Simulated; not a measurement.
# P2Ag2K4, PBE: a self-consistent calculation at fixed positions

Program: an electronic-structure code (development build), plane waves with its own PAW datasets. The cell is strained, with displaced atoms. It was generated, and needn't be a real material.

## Input

Lengths are in Å, energies in eV and positions fractional. Keys for the starting density, mixing and convergence are left out.

```yaml
crystal:
  lattice:
    - [4.787943, 3.735201, -0.015966]
    - [4.77937, -3.724266, -0.019653]
    - [0.021648, -0.002858, -5.804973]
  atoms:
    - { symbol: P, position: [0.288621, 0.751545, 0.753124] }
    - { symbol: P, position: [0.76377, 0.253929, 0.280812] }
    - { symbol: Ag, position: [0.541835, 0.457279, 0.028607] }
    - { symbol: Ag, position: [0.470129, 0.484181, 0.500006] }
    - { symbol: K, position: [0.673321, 0.914301, 0.766009] }
    - { symbol: K, position: [0.34279, 0.019993, 0.235127] }
    - { symbol: K, position: [0.960118, 0.700582, 0.263448] }
    - { symbol: K, position: [0.06594, 0.325085, 0.737034] }
kpoints:
  mp_grid: { grid: [3, 3, 3], shift: [0.5, 0.0, 0.0] }
magnetization:
  spin_polarized: false
scf:
  occupations: { method: fermi_dirac }
  lower_state_search: "off"
hamiltonian:
  pseudopotentials: { kind: paw }
  xc: pbe
basis:
  ecutwfc: 420
```

## Result

- Free energy: -22845.1012 eV per cell, -2855.6376 eV per atom (its zero depends on the PAW datasets)
- Energy extrapolated to zero smearing: -22845.1007 eV per cell
- Valence electrons: 84
- k-points at the start of the run: 14
- Spin: not polarised

Electrons near each atom are the smooth valence density's integral over a sphere (radii in Å: P 1.39, Ag 1.40, K 1.40). The spheres may overlap, only waves up to 11 Å⁻¹ are summed, and the values aren't ionic charges.

| Atom | Electrons |
|---|---|
| P 1 | 4.62 |
| P 2 | 4.81 |
| Ag 3 | 18.33 |
| Ag 4 | 18.35 |
| K 5 | 7.92 |
| K 6 | 7.88 |
| K 7 | 7.87 |
| K 8 | 7.88 |

Long-wave Fourier components of the smooth valence density, as the integral over the cell of the density times exp(-iG·r), in electrons:

| h k l | d, Å | Re | Im |
|---|---|---|---|
| 1 0 0 | 5.889 | -27.1 | 0.54 |
| 0 1 0 | 5.876 | -25.1 | -2.83 |
| 0 0 1 | 5.805 | -0.77 | -2.90 |
| 1 1 0 | 4.784 | 19.3 | 3.21 |
| 1 0 1 | 4.142 | -1.14 | 8.04 |
| 0 1 1 | 4.141 | 2.95 | -0.61 |
| 1 0 -1 | 4.126 | -1.21 | 4.38 |
| 0 1 -1 | 4.119 | 1.52 | -2.51 |
| 1 -1 0 | 3.730 | 18.3 | -4.58 |
| 1 1 1 | 3.705 | 1.27 | -9.35 |
| 1 1 -1 | 3.678 | -1.86 | 1.01 |
| 1 -1 -1 | 3.139 | 20.1 | -8.18 |
| 1 -1 1 | 3.136 | -23.5 | -6.98 |
| 2 0 0 | 2.945 | 22.0 | -1.33 |

This state isn't known to be the ground state.
